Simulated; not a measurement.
# Pb5La4, LDA: a self-consistent calculation at fixed positions

Program: an electronic-structure code (development build), plane waves with its own PAW datasets. The system is an isolated atom, molecule or cluster in a periodic box.

## Input

Lengths are in Å, energies in eV and positions fractional. Keys for the starting density, mixing and convergence are left out.

```yaml
crystal:
  lattice:
    - [17.311482, 0.0, 0.0]
    - [0.0, 17.71977, 0.0]
    - [0.0, 0.0, 15.62871]
  atoms:
    - { symbol: Pb, position: [0.512399503, 0.496395614, 0.500345344] }
    - { symbol: La, position: [0.663072237, 0.472281737, 0.380472088] }
    - { symbol: Pb, position: [0.544712073, 0.329164473, 0.416247436] }
    - { symbol: La, position: [0.356628854, 0.530644031, 0.619608112] }
    - { symbol: Pb, position: [0.482908652, 0.670835527, 0.581935093] }
    - { symbol: Pb, position: [0.635365487, 0.640425979, 0.461775855] }
    - { symbol: Pb, position: [0.336927763, 0.502250621, 0.410284022] }
    - { symbol: La, position: [0.461646222, 0.642966379, 0.373205401] }
    - { symbol: La, position: [0.564209816, 0.359819224, 0.626794599] }
kpoints:
  mp_grid: { grid: [1, 1, 1], shift: [0.0, 0.0, 0.0] }
magnetization:
  spin_polarized: false
scf:
  occupations: { method: fermi_dirac }
  lower_state_search: "off"
hamiltonian:
  pseudopotentials: { kind: paw }
  xc: lda
basis:
  ecutwfc: 420
```

## Result

- Free energy: -82304.5891 eV per cell, -9144.9543 eV per atom (its zero depends on the PAW datasets)
- Energy extrapolated to zero smearing: -82304.2644 eV per cell
- Valence electrons: 114
- k-points at the start of the run: 1
- Spin: not polarised

Electrons near each atom are the smooth valence density's integral over a sphere (radii in Å: Pb 1.40, La 1.40). The spheres may overlap, only waves up to 11 Å⁻¹ are summed, and the values aren't ionic charges.

| Atom | Electrons |
|---|---|
| Pb 1 | 12.12 |
| La 2 | 8.18 |
| Pb 3 | 12.00 |
| La 4 | 8.17 |
| Pb 5 | 12.02 |
| Pb 6 | 12.02 |
| Pb 7 | 12.00 |
| La 8 | 8.19 |
| La 9 | 8.15 |

Long-wave Fourier components of the smooth valence density, as its integral over the cell times exp(-iG·r), in electrons:

| h k l | d, Å | Re | Im |
|---|---|---|---|
| 0 1 0 | 17.720 | -83.4 | 10.8 |
| 1 0 0 | 17.311 | -88.8 | 4.32 |
| 0 0 1 | 15.629 | -92.4 | -10.7 |
| 1 1 0 | 12.383 | 66.9 | -6.56 |
| 1 -1 0 | 12.383 | 57.6 | 9.07 |
| 0 1 1 | 11.721 | 66.7 | -0.97 |
| 0 1 -1 | 11.721 | 68.4 | -19.4 |
| 1 0 1 | 11.601 | 77.8 | 0.68 |
| 1 0 -1 | 11.601 | 67.1 | -10.1 |
| 1 1 1 | 9.706 | -56.1 | 4.04 |
| 1 1 -1 | 9.706 | -49.9 | 9.85 |
| 1 -1 1 | 9.706 | -54.4 | -13.4 |
| 1 -1 -1 | 9.706 | -43.6 | -1.56 |
| 0 2 0 | 8.860 | 23.0 | -12.8 |

This state isn't known to be the ground state.
